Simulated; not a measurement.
# Ho3PbB, a composed functional: a self-consistent calculation at fixed positions

Program: an electronic-structure code (development build), plane waves with its own PAW datasets. The cell is a known structure type with other elements put in, then strained and with its atoms displaced. It was generated, and needn't be a real material.

## Input

Lengths are in Å, energies in eV and positions fractional. Keys for the starting density, mixing and convergence are left out.

```yaml
crystal:
  lattice:
    - [4.930879, -0.004477, 0.003616]
    - [-0.004477, 4.918048, -0.00261]
    - [0.003616, -0.00261, 4.974466]
  atoms:
    - { symbol: Ho, position: [0.005502, 0.48749, 0.50482] }
    - { symbol: Ho, position: [0.524132, 0.0039, 0.496217] }
    - { symbol: Ho, position: [0.499355, 0.509604, 0.997702] }
    - { symbol: Pb, position: [0.991463, 0.989064, 0.981482] }
    - { symbol: B, position: [0.493391, 0.518836, 0.483313] }
kpoints:
  mp_grid: { grid: [4, 4, 4], shift: [0.0, 0.0, 0.5] }
magnetization:
  spin_polarized: false
scf:
  occupations: { method: fermi_dirac }
hamiltonian:
  pseudopotentials: { kind: paw }
  xc: { exchange: r2scan, correlation: pbesol }
basis:
  ecutwfc: 500
```

## Result

- Free energy: -46112.3162 eV per cell, -9222.4632 eV per atom (its zero depends on the PAW datasets)
- Energy extrapolated to zero smearing: -46111.8182 eV per cell
- Valence electrons: 80
- k-points at the start of the run: 32
- Spin: not polarised

Electrons near each atom are the smooth valence density's integral over a sphere (radii in Å: Ho 1.40, Pb 1.40, B 1.15). The spheres may overlap, only waves up to 11 Å⁻¹ are summed, and the values aren't ionic charges.

| Atom | Electrons |
|---|---|
| Ho 1 | 18.96 |
| Ho 2 | 18.97 |
| Ho 3 | 18.94 |
| Pb 4 | 12.17 |
| B 5 | 2.93 |

Long-wave Fourier components of the smooth valence density, as its integral over the cell times exp(-iG·r), in electrons:

| h k l | d, Å | Re | Im |
|---|---|---|---|
| 0 0 1 | 4.974 | -8.93 | 1.37 |
| 1 0 0 | 4.931 | -8.68 | 2.43 |
| 0 1 0 | 4.918 | -8.77 | 0.33 |
| 1 0 1 | 3.505 | -4.35 | 0.57 |
| 1 0 -1 | 3.499 | -4.38 | -3.05 |
| 0 1 -1 | 3.499 | -4.22 | 2.57 |
| 0 1 1 | 3.495 | -4.27 | 3.00 |
| 1 -1 0 | 3.485 | -3.97 | 4.69 |
| 1 1 0 | 3.479 | -3.97 | 2.03 |
| 1 -1 1 | 2.857 | 44.7 | -1.85 |
| 1 -1 -1 | 2.852 | 44.6 | -3.41 |
| 1 1 1 | 2.851 | 44.5 | -0.72 |
| 1 1 -1 | 2.850 | 44.6 | -2.24 |
| 0 0 2 | 2.487 | 41.8 | 1.78 |

This state isn't known to be the ground state.
